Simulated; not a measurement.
# Nd2Au2, r2SCAN +U: a self-consistent calculation at fixed positions

Program: an electronic-structure code (development build), plane waves with its own PAW datasets. The cell matches entry 1510256 of the Crystallography Open Database, at 0.998 times its volume per atom.

## Input

Lengths are in Å, energies in eV and positions fractional. Keys for the starting density, mixing and convergence are left out.

```yaml
crystal:
  lattice:
    - [3.65682323, 3.65682323, 0.0]
    - [3.65682323, -3.65682323, 0.0]
    - [0.0, 0.0, 3.65682323]
  atoms:
    - { symbol: Nd, position: [0.0, 0.5, 0.5], spin: 3.0 }
    - { symbol: Nd, position: [0.5, 0.0, 0.5], spin: 3.0 }
    - { symbol: Au, position: [0.0, 0.0, 0.0] }
    - { symbol: Au, position: [0.5, 0.5, 0.0] }
kpoints:
  mp_grid: { grid: [4, 4, 5], shift: [0.5, 0.5, 0.0] }
magnetization:
  spin_polarized: true
scf:
  occupations: { method: fermi_dirac }
  lower_state_search: full
hamiltonian:
  pseudopotentials: { kind: paw }
  xc: r2scan
  hubbard:
    projectors: all-electron-ortho-atomic
    sites: [{ species: Nd, l: f, u_eff: 5.06 }]
basis:
  ecutwfc: 500
```

## Result

- Free energy: -41020.0717 eV per cell, -10255.0179 eV per atom (its zero depends on the PAW datasets)
- Energy extrapolated to zero smearing: -41020.0336 eV per cell
- Valence electrons: 66
- k-points at the start of the run: 40 (the crystal's symmetry wasn't imposed)
- Spin: collinear
- Total spin moment of the cell: about 0.0 μB

Electrons near each atom are the smooth valence density's integral over a sphere (radii in Å: Nd 1.40, Au 1.40). The spheres may overlap, only waves up to 11 Å⁻¹ are summed, and the values aren't ionic charges. The spin moments are the program's own, from other spheres that don't overlap.

| Atom | Electrons | Spin moment, μB |
|---|---|---|
| Nd 1 | 11.45 | -3.15 |
| Nd 2 | 11.45 | 3.15 |
| Au 3 | 17.93 | 0.00 |
| Au 4 | 17.93 | 0.00 |

Long-wave Fourier components of the smooth valence density, as its integral over the cell times exp(-iG·r), in electrons:

| h k l | d, Å | Re | Im |
|---|---|---|---|
| 0 0 1 | 3.657 | 11.3 | 0.00 |
| 1 1 0 | 3.657 | 11.3 | 0.00 |
| 1 -1 0 | 3.657 | 11.3 | 0.00 |
| 0 2 0 | 2.586 | 30.6 | 0.00 |
| 1 1 1 | 2.586 | 30.6 | 0.00 |
| 1 1 -1 | 2.586 | 30.6 | 0.00 |
| 1 -1 1 | 2.586 | 30.6 | 0.00 |
| 1 -1 -1 | 2.586 | 30.6 | 0.00 |
| 2 0 0 | 2.586 | 30.6 | 0.00 |
| 0 2 1 | 2.111 | 7.90 | 0.00 |
| 0 2 -1 | 2.111 | 7.89 | 0.00 |
| 2 0 1 | 2.111 | 7.89 | 0.00 |
| 2 0 -1 | 2.111 | 7.90 | 0.00 |
| 0 0 2 | 1.828 | 16.7 | 0.00 |

This state isn't known to be the ground state. An open f shell has many self-consistent states, and a run often ends in a higher one.
